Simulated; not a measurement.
# FeF6Rb2Na, r2SCAN: a self-consistent calculation at fixed positions

Program: an electronic-structure code (development build), plane waves with its own PAW datasets. The cell is strained, with displaced atoms. It was generated, and needn't be a real material.

## Input

Lengths are in Å, energies in eV and positions fractional. Keys for the starting density, mixing and convergence are left out.

```yaml
crystal:
  lattice:
    - [0.015664, 4.2008, 4.242268]
    - [4.183325, 0.018709, 4.239223]
    - [4.223043, 4.237474, -0.021009]
  atoms:
    - { symbol: Fe, position: [0.995523, 0.998317, 0.008439] }
    - { symbol: F, position: [0.789689, 0.215531, 0.234936] }
    - { symbol: F, position: [0.225276, 0.77909, 0.23977] }
    - { symbol: F, position: [0.208264, 0.784395, 0.769305] }
    - { symbol: F, position: [0.784589, 0.220424, 0.772219] }
    - { symbol: F, position: [0.227058, 0.231569, 0.754675] }
    - { symbol: F, position: [0.79115, 0.769165, 0.217711] }
    - { symbol: Rb, position: [0.262796, 0.248107, 0.248788] }
    - { symbol: Rb, position: [0.748035, 0.74493, 0.76977] }
    - { symbol: Na, position: [0.505733, 0.527972, 0.485714] }
kpoints:
  mp_grid: { grid: [4, 4, 4], shift: [0.0, 0.0, 0.0] }
magnetization:
  spin_polarized: true
scf:
  occupations: { method: methfessel_paxton, width: 0.2383 }
hamiltonian:
  pseudopotentials: { kind: paw }
  xc: r2scan
basis:
  ecutwfc: 500
```

## Result

- Free energy: -17400.8965 eV per cell, -1740.0896 eV per atom (its zero depends on the PAW datasets)
- Energy extrapolated to zero smearing: -17400.8965 eV per cell
- Valence electrons: 85
- k-points at the start of the run: 36
- Spin: collinear
- Total spin moment of the cell: about 5.0 μB

Electrons near each atom are the smooth valence density's integral over a sphere (radii in Å: Fe 1.40, F 0.96, Rb 1.40, Na 1.40). The spheres may overlap, only waves up to 11 Å⁻¹ are summed, and the values aren't ionic charges. The spin moments are the program's own, from other spheres that don't overlap.

| Atom | Electrons | Spin moment, μB |
|---|---|---|
| Fe 1 | 16.40 | 3.94 |
| F 2 | 6.77 | 0.11 |
| F 3 | 6.76 | 0.09 |
| F 4 | 6.76 | 0.10 |
| F 5 | 6.76 | 0.11 |
| F 6 | 6.74 | 0.09 |
| F 7 | 6.78 | 0.11 |
| Rb 8 | 7.47 | 0.00 |
| Rb 9 | 7.47 | 0.00 |
| Na 10 | 8.40 | 0.00 |

Long-wave Fourier components of the smooth valence density, as its integral over the cell times exp(-iG·r), in electrons:

| h k l | d, Å | Re | Im |
|---|---|---|---|
| 0 0 1 | 4.909 | 10.8 | -1.34 |
| 1 1 1 | 4.877 | 10.5 | 0.70 |
| 1 0 0 | 4.852 | 13.4 | 0.41 |
| 0 1 0 | 4.847 | 12.4 | 1.46 |
| 1 1 0 | 4.251 | 21.7 | -0.50 |
| 1 0 1 | 4.210 | 21.6 | 2.28 |
| 0 1 1 | 4.195 | 21.8 | 0.01 |
| 0 1 -1 | 2.998 | 15.4 | 0.31 |
| 1 0 -1 | 2.994 | 16.2 | 1.65 |
| 1 1 2 | 2.991 | 15.2 | 0.59 |
| 2 1 1 | 2.985 | 16.0 | -0.41 |
| 1 2 1 | 2.978 | 15.6 | -3.32 |
| 1 -1 0 | 2.952 | 16.6 | 0.34 |
| 1 1 -1 | 2.568 | 1.60 | 3.41 |

This state isn't known to be the ground state.
